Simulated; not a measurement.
# Co2Ni4S8, PBE +U: a self-consistent calculation at fixed positions

Program: an electronic-structure code (development build), plane waves with its own PAW datasets. The cell is a known structure type with other elements put in, at an estimated volume. It was generated, and needn't be a real material.

## Input

Lengths are in Å, energies in eV and positions fractional. Keys for the starting density, mixing and convergence are left out.

```yaml
crystal:
  lattice:
    - [5.81497817, 3.35731201, 0.0]
    - [2.9176767, 1.6786565, -5.83548135]
    - [-2.89730147, 5.03596851, -5.83548135]
  atoms:
    - { symbol: Co, position: [0.0, 0.0, 0.0], spin: 3.0 }
    - { symbol: Co, position: [0.5, 0.5, 0.5], spin: 3.0 }
    - { symbol: Ni, position: [0.25, 0.5, 0.0], spin: 2.0 }
    - { symbol: Ni, position: [0.75, 0.0, 0.5], spin: 2.0 }
    - { symbol: Ni, position: [0.25, 0.0, 0.5], spin: 2.0 }
    - { symbol: Ni, position: [0.75, 0.5, 0.0], spin: 2.0 }
    - { symbol: S, position: [0.041665, 0.916665, 0.333335] }
    - { symbol: S, position: [0.541665, 0.416665, 0.833335] }
    - { symbol: S, position: [0.458335, 0.583335, 0.166665] }
    - { symbol: S, position: [0.958335, 0.083335, 0.666665] }
    - { symbol: S, position: [0.041665, 0.416665, 0.833335] }
    - { symbol: S, position: [0.541665, 0.916665, 0.333335] }
    - { symbol: S, position: [0.458335, 0.083335, 0.666665] }
    - { symbol: S, position: [0.958335, 0.583335, 0.166665] }
kpoints:
  mp_grid: { grid: [4, 5, 3], shift: [0.0, 0.5, 0.0] }
magnetization:
  spin_polarized: true
scf:
  occupations: { method: gaussian, width: 0.0112 }
  lower_state_search: full
hamiltonian:
  pseudopotentials: { kind: paw }
  xc: pbe
  hubbard:
    projectors: all-electron-ortho-atomic
    sites:
      - { species: Co, l: d, u_eff: 4.82 }
      - { species: Ni, l: d, u_eff: 5.15 }
      - { species: S, l: p, u_eff: 0.0 }
    v: [{ species: [Co, S], l: [d, p], v: 0.81, r_cut: 2.91 }]
basis:
  ecutwfc: 420
```

## Result

- Free energy: -40818.1854 eV per cell, -2915.5847 eV per atom (its zero depends on the PAW datasets)
- Energy extrapolated to zero smearing: -40818.1849 eV per cell
- Valence electrons: 154
- k-points at the start of the run: 31 (the crystal's symmetry wasn't imposed)
- Spin: collinear
- Total spin moment of the cell: about 1.1 μB

Electrons near each atom are the smooth valence density's integral over a sphere (radii in Å: Co 1.39, Ni 1.38, S 1.32). The spheres may overlap, only waves up to 11 Å⁻¹ are summed, and the values aren't ionic charges. The spin moments are the program's own, from other spheres that don't overlap.

| Atom | Electrons | Spin moment, μB |
|---|---|---|
| Co 1 | 16.46 | 2.33 |
| Co 2 | 16.46 | 2.33 |
| Ni 3 | 17.53 | -1.23 |
| Ni 4 | 17.53 | -1.23 |
| Ni 5 | 17.53 | -1.23 |
| Ni 6 | 17.53 | -1.23 |
| S 7 | 5.39 | 0.05 |
| S 8 | 5.39 | 0.05 |
| S 9 | 5.39 | 0.05 |
| S 10 | 5.39 | 0.05 |
| S 11 | 5.25 | 0.18 |
| S 12 | 5.25 | 0.18 |
| S 13 | 5.25 | 0.18 |
| S 14 | 5.25 | 0.18 |

Long-wave Fourier components of the smooth valence density, as the integral over the cell of the density times exp(-iG·r), in electrons:

| h k l | d, Å | Re | Im |
|---|---|---|---|
| 0 1 1 | 5.835 | -35.0 | 0.00 |
| 1 1 0 | 5.208 | 30.1 | 0.00 |
| 1 0 -1 | 5.201 | 30.1 | 0.00 |
| 1 2 1 | 3.236 | 25.9 | 0.00 |
| 1 -1 -2 | 3.231 | 25.6 | 0.00 |
| 1 1 2 | 3.227 | 25.7 | 0.00 |
| 1 0 1 | 3.227 | 25.7 | 0.00 |
| 0 2 2 | 2.918 | 58.4 | 0.00 |
| 0 0 2 | 2.908 | 68.0 | 0.00 |
| 2 1 1 | 2.908 | 68.0 | 0.00 |
| 2 1 -1 | 2.908 | 68.0 | 0.00 |
| 2 2 0 | 2.604 | -13.6 | 0.00 |
| 2 2 2 | 2.603 | -40.6 | 0.00 |
| 0 1 -1 | 2.603 | -40.5 | 0.00 |

This state isn't known to be the ground state.
